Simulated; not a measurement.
# Ba2HfTeO6, revPBE: a self-consistent calculation at fixed positions

Program: an electronic-structure code (development build), plane waves with its own PAW datasets. The cell is a known structure type with other elements put in, at an estimated volume. It was generated, and needn't be a real material.

## Input

Lengths are in Å, energies in eV and positions fractional. Keys for the starting density, mixing and convergence are left out.

```yaml
crystal:
  lattice:
    - [0.0, 4.173708, 4.173708]
    - [4.173708, 0.0, 4.173708]
    - [4.173708, 4.173708, 0.0]
  atoms:
    - { symbol: Ba, position: [0.25, 0.25, 0.25] }
    - { symbol: Ba, position: [0.75, 0.75, 0.75] }
    - { symbol: Hf, position: [0.0, 0.0, 0.0] }
    - { symbol: Te, position: [0.5, 0.5, 0.5] }
    - { symbol: O, position: [0.731, 0.269, 0.269] }
    - { symbol: O, position: [0.269, 0.731, 0.269] }
    - { symbol: O, position: [0.269, 0.731, 0.731] }
    - { symbol: O, position: [0.731, 0.269, 0.731] }
    - { symbol: O, position: [0.269, 0.269, 0.731] }
    - { symbol: O, position: [0.731, 0.731, 0.269] }
kpoints:
  mp_grid: { grid: [4, 4, 4], shift: [0.0, 0.0, 0.0] }
magnetization:
  spin_polarized: false
scf:
  occupations: { method: fermi_dirac }
  lower_state_search: "off"
hamiltonian:
  pseudopotentials: { kind: paw }
  xc: revpbe
basis:
  ecutwfc: 420
```

## Result

- Free energy: -38046.4899 eV per cell, -3804.6490 eV per atom (its zero depends on the PAW datasets)
- Energy extrapolated to zero smearing: -38046.4232 eV per cell
- Valence electrons: 98
- k-points at the start of the run: 8
- Spin: not polarised

Electrons near each atom are the smooth valence density's integral over a sphere (radii in Å: Ba 1.40, Hf 1.40, Te 1.40, O 0.95). The spheres may overlap, only waves up to 11 Å⁻¹ are summed, and the values aren't ionic charges.

| Atom | Electrons |
|---|---|
| Ba 1 | 7.40 |
| Ba 2 | 7.40 |
| Hf 3 | 23.97 |
| Te 4 | 15.48 |
| O 5 | 5.77 |
| O 6 | 5.77 |
| O 7 | 5.77 |
| O 8 | 5.77 |
| O 9 | 5.77 |
| O 10 | 5.77 |

Long-wave Fourier components of the smooth valence density, as its integral over the cell times exp(-iG·r), in electrons:

| h k l | d, Å | Re | Im |
|---|---|---|---|
| 0 0 1 | 4.819 | 5.33 | 0.00 |
| 0 1 0 | 4.819 | 5.33 | 0.00 |
| 1 0 0 | 4.819 | 5.33 | 0.00 |
| 1 1 1 | 4.819 | 5.33 | 0.00 |
| 0 1 1 | 4.174 | 31.9 | 0.00 |
| 1 0 1 | 4.174 | 31.9 | 0.00 |
| 1 1 0 | 4.174 | 31.9 | 0.00 |
| 0 1 -1 | 2.951 | 24.4 | 0.00 |
| 1 0 -1 | 2.951 | 24.4 | 0.00 |
| 1 1 2 | 2.951 | 24.4 | 0.00 |
| 1 2 1 | 2.951 | 24.4 | 0.00 |
| 1 -1 0 | 2.951 | 24.4 | 0.00 |
| 2 1 1 | 2.951 | 24.4 | 0.00 |
| 0 1 2 | 2.517 | 8.29 | 0.00 |

This state isn't known to be the ground state.
